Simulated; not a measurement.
# BiHgBa2Ge2, r2SCAN: a self-consistent calculation at fixed positions

Program: an electronic-structure code (development build), plane waves with its own PAW datasets. The cell is a crystal's, with a point defect. It was generated, and needn't be a real material.

## Input

Lengths are in Å, energies in eV and positions fractional. Keys for the starting density, mixing and convergence are left out.

```yaml
crystal:
  lattice:
    - [4.813841, 0.010323, -0.006067]
    - [-2.39798, 4.151543, -0.000798]
    - [-0.012129, -0.008845, 9.657091]
  atoms:
    - { symbol: Bi, position: [0.329282, 0.677567, 0.25097] }
    - { symbol: Hg, position: [0.655792, 0.32245, 0.737796] }
    - { symbol: Ba, position: [0.9904, 0.003924, 0.999968] }
    - { symbol: Ba, position: [0.999122, 0.01056, 0.499698] }
    - { symbol: Ge, position: [0.332975, 0.656515, 0.745447] }
    - { symbol: Ge, position: [0.651119, 0.322057, 0.24884] }
kpoints:
  mp_grid: { grid: [4, 4, 2], shift: [0.5, 0.0, 0.0] }
magnetization:
  spin_polarized: false
scf:
  occupations: { method: fermi_dirac }
  lower_state_search: "off"
hamiltonian:
  pseudopotentials: { kind: paw }
  xc: r2scan
basis:
  ecutwfc: 500
```

## Result

- Free energy: -46777.1473 eV per cell, -7796.1912 eV per atom (its zero depends on the PAW datasets)
- Energy extrapolated to zero smearing: -46777.1126 eV per cell
- Valence electrons: 83
- k-points at the start of the run: 16
- Spin: not polarised

Electrons near each atom are the smooth valence density's integral over a sphere (radii in Å: Bi 1.40, Hg 1.40, Ba 1.40, Ge 1.40). The spheres may overlap, only waves up to 11 Å⁻¹ are summed, and the values aren't ionic charges.

| Atom | Electrons |
|---|---|
| Bi 1 | 12.99 |
| Hg 2 | 18.63 |
| Ba 3 | 7.36 |
| Ba 4 | 7.37 |
| Ge 5 | 12.80 |
| Ge 6 | 12.90 |

Long-wave Fourier components of the smooth valence density, as its integral over the cell times exp(-iG·r), in electrons:

| h k l | d, Å | Re | Im |
|---|---|---|---|
| 0 0 1 | 9.657 | -1.84 | 5.00 |
| 0 0 2 | 4.829 | -39.1 | -3.22 |
| 1 0 0 | 4.174 | -15.2 | 3.28 |
| 1 -1 0 | 4.158 | -13.7 | -3.73 |
| 0 1 0 | 4.157 | -12.0 | -5.63 |
| 1 0 -1 | 3.835 | 3.24 | 2.32 |
| 1 0 1 | 3.827 | -1.72 | -2.89 |
| 1 -1 -1 | 3.821 | -0.64 | 1.96 |
| 0 1 -1 | 3.821 | -2.44 | 4.25 |
| 1 -1 1 | 3.817 | 2.02 | -0.66 |
| 0 1 1 | 3.816 | 3.76 | -2.57 |
| 0 0 3 | 3.219 | 3.80 | -4.46 |
| 1 0 -2 | 3.162 | 28.0 | -4.09 |
| 0 1 -2 | 3.153 | 28.1 | 3.24 |

This state isn't known to be the ground state.
